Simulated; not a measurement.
# Ge4Mg2Tm4, a composed functional: a self-consistent calculation at fixed positions

Program: an electronic-structure code (development build), plane waves with its own PAW datasets. The cell is a known structure type with other elements put in, at an estimated volume. It was generated, and needn't be a real material.

## Input

Lengths are in Å, energies in eV and positions fractional. Keys for the starting density, mixing and convergence are left out.

```yaml
crystal:
  lattice:
    - [7.032375, 0.0, 0.0]
    - [0.0, 7.032375, 0.0]
    - [0.0, 0.0, 4.130689]
  atoms:
    - { symbol: Ge, position: [0.12245, 0.62245, 0.5] }
    - { symbol: Ge, position: [0.37755, 0.12245, 0.5] }
    - { symbol: Ge, position: [0.87755, 0.37755, 0.5] }
    - { symbol: Ge, position: [0.62245, 0.87755, 0.5] }
    - { symbol: Mg, position: [0.0, 0.0, 0.5] }
    - { symbol: Mg, position: [0.5, 0.5, 0.5] }
    - { symbol: Tm, position: [0.17746, 0.32254, 0.0] }
    - { symbol: Tm, position: [0.67746, 0.17746, 0.0] }
    - { symbol: Tm, position: [0.82254, 0.67746, 0.0] }
    - { symbol: Tm, position: [0.32254, 0.82254, 0.0] }
kpoints:
  mp_grid: { grid: [3, 3, 4], shift: [0.5, 0.5, 0.0] }
magnetization:
  spin_polarized: false
scf:
  occupations: { method: fermi_dirac, width: 0.0477 }
  lower_state_search: standard
hamiltonian:
  pseudopotentials: { kind: paw }
  xc: { exchange: r2scan, correlation: pbesol }
basis:
  ecutwfc: 500
```

## Result

- Free energy: -72829.5460 eV per cell, -7282.9546 eV per atom (its zero depends on the PAW datasets)
- Energy extrapolated to zero smearing: -72829.3352 eV per cell
- Valence electrons: 168
- k-points at the start of the run: 19 (the crystal's symmetry wasn't imposed)
- Spin: not polarised

Electrons near each atom are the smooth valence density's integral over a sphere (radii in Å: Ge 1.40, Mg 1.40, Tm 1.40). The spheres may overlap, only waves up to 11 Å⁻¹ are summed, and the values aren't ionic charges.

| Atom | Electrons |
|---|---|
| Ge 1 | 13.23 |
| Ge 2 | 13.23 |
| Ge 3 | 13.23 |
| Ge 4 | 13.23 |
| Mg 5 | 9.03 |
| Mg 6 | 9.03 |
| Tm 7 | 20.92 |
| Tm 8 | 20.92 |
| Tm 9 | 20.92 |
| Tm 10 | 20.92 |

Long-wave Fourier components of the smooth valence density, as its integral over the cell times exp(-iG·r), in electrons:

| h k l | d, Å | Re | Im |
|---|---|---|---|
| 1 1 0 | 4.973 | -22.9 | 0.00 |
| 1 -1 0 | 4.973 | -22.9 | 0.00 |
| 0 0 1 | 4.131 | 12.0 | 0.00 |
| 0 2 0 | 3.516 | -25.4 | 0.00 |
| 2 0 0 | 3.516 | -25.4 | 0.00 |
| 1 1 1 | 3.177 | -6.39 | 0.00 |
| 1 1 -1 | 3.177 | -6.39 | 0.00 |
| 1 -1 1 | 3.177 | -6.39 | 0.00 |
| 1 -1 -1 | 3.177 | -6.39 | 0.00 |
| 1 2 0 | 3.145 | 17.9 | 0.00 |
| 1 -2 0 | 3.145 | -17.9 | 0.00 |
| 2 1 0 | 3.145 | -17.9 | 0.00 |
| 2 -1 0 | 3.145 | 17.9 | 0.00 |
| 0 2 1 | 2.678 | -50.5 | 0.00 |

This state isn't known to be the ground state.
